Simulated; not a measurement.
# O6Ge2Ca2, PBE0: a self-consistent calculation at fixed positions

Program: an electronic-structure code (development build), plane waves with its own PAW datasets. The cell is a known structure type with other elements put in, then strained and with its atoms displaced. It was generated, and needn't be a real material.

## Input

Lengths are in Å, energies in eV and positions fractional. Keys for the starting density, mixing and convergence are left out.

```yaml
crystal:
  lattice:
    - [5.134039, 0.068258, -0.133447]
    - [0.120253, 8.868151, -0.078078]
    - [-0.081826, -0.027175, 3.201873]
  atoms:
    - { symbol: O, position: [0.287196, 0.073191, 0.453937] }
    - { symbol: O, position: [0.716802, 0.911342, 0.522872] }
    - { symbol: O, position: [0.295938, 0.408385, 0.479217] }
    - { symbol: O, position: [0.714201, 0.583823, 0.47231] }
    - { symbol: Ge, position: [0.092037, 0.253206, 0.49736] }
    - { symbol: Ge, position: [0.938368, 0.741372, 0.500953] }
    - { symbol: O, position: [0.874274, 0.251774, 0.994191] }
    - { symbol: O, position: [0.130196, 0.771866, 0.012866] }
    - { symbol: Ca, position: [0.493869, 0.000118, 0.974555] }
    - { symbol: Ca, position: [0.498799, 0.495339, 0.001607] }
kpoints:
  mp_grid: { grid: [2, 1, 4], shift: [0, 0, 0] }
magnetization:
  spin_polarized: false
scf:
  occupations: { method: fermi_dirac }
hamiltonian:
  pseudopotentials: { kind: paw }
  xc: pbe0
basis:
  ecutwfc: 420
```

## Result

The hybrid ran on the mesh above. Its free energy and density were then corrected to a 4×2×6 mesh, by adding the change that a PBE run showed between the two meshes.

- Free energy: -15635.5235 eV per cell, -1563.5523 eV per atom (its zero depends on the PAW datasets)
- Valence electrons: 84
- k-points at the start of the run: 6
- Spin: not polarised

Electrons near each atom are the smooth valence density's integral over a sphere (radii in Å: O 0.95, Ge 1.40, Ca 1.40). The spheres may overlap, only waves up to 11 Å⁻¹ are summed, and the values aren't ionic charges.

| Atom | Electrons |
|---|---|
| O 1 | 5.79 |
| O 2 | 5.76 |
| O 3 | 5.84 |
| O 4 | 5.77 |
| Ge 5 | 13.85 |
| Ge 6 | 13.78 |
| O 7 | 5.64 |
| O 8 | 5.67 |
| Ca 9 | 9.15 |
| Ca 10 | 9.06 |

Long-wave Fourier components of the smooth valence density, as its integral over the cell times exp(-iG·r), in electrons:

| h k l | d, Å | Re | Im |
|---|---|---|---|
| 0 1 0 | 8.865 | 0.12 | -0.07 |
| 1 0 0 | 5.128 | 7.45 | -2.22 |
| 1 1 0 | 4.490 | -13.5 | -0.13 |
| 0 2 0 | 4.432 | -7.39 | 2.08 |
| 1 -1 0 | 4.389 | 13.4 | -2.54 |
| 1 2 0 | 3.398 | -37.0 | 0.70 |
| 1 -2 0 | 3.311 | -40.1 | 1.44 |
| 0 0 1 | 3.198 | -17.0 | -1.56 |
| 0 1 -1 | 3.024 | 1.67 | -1.93 |
| 0 1 1 | 2.993 | 0.60 | 1.05 |
| 0 3 0 | 2.955 | 1.65 | 0.01 |
| 1 0 -1 | 2.778 | -14.4 | 1.53 |
| 1 1 -1 | 2.673 | 24.6 | -1.00 |
| 1 0 1 | 2.653 | -18.0 | 0.51 |

This state isn't known to be the ground state.
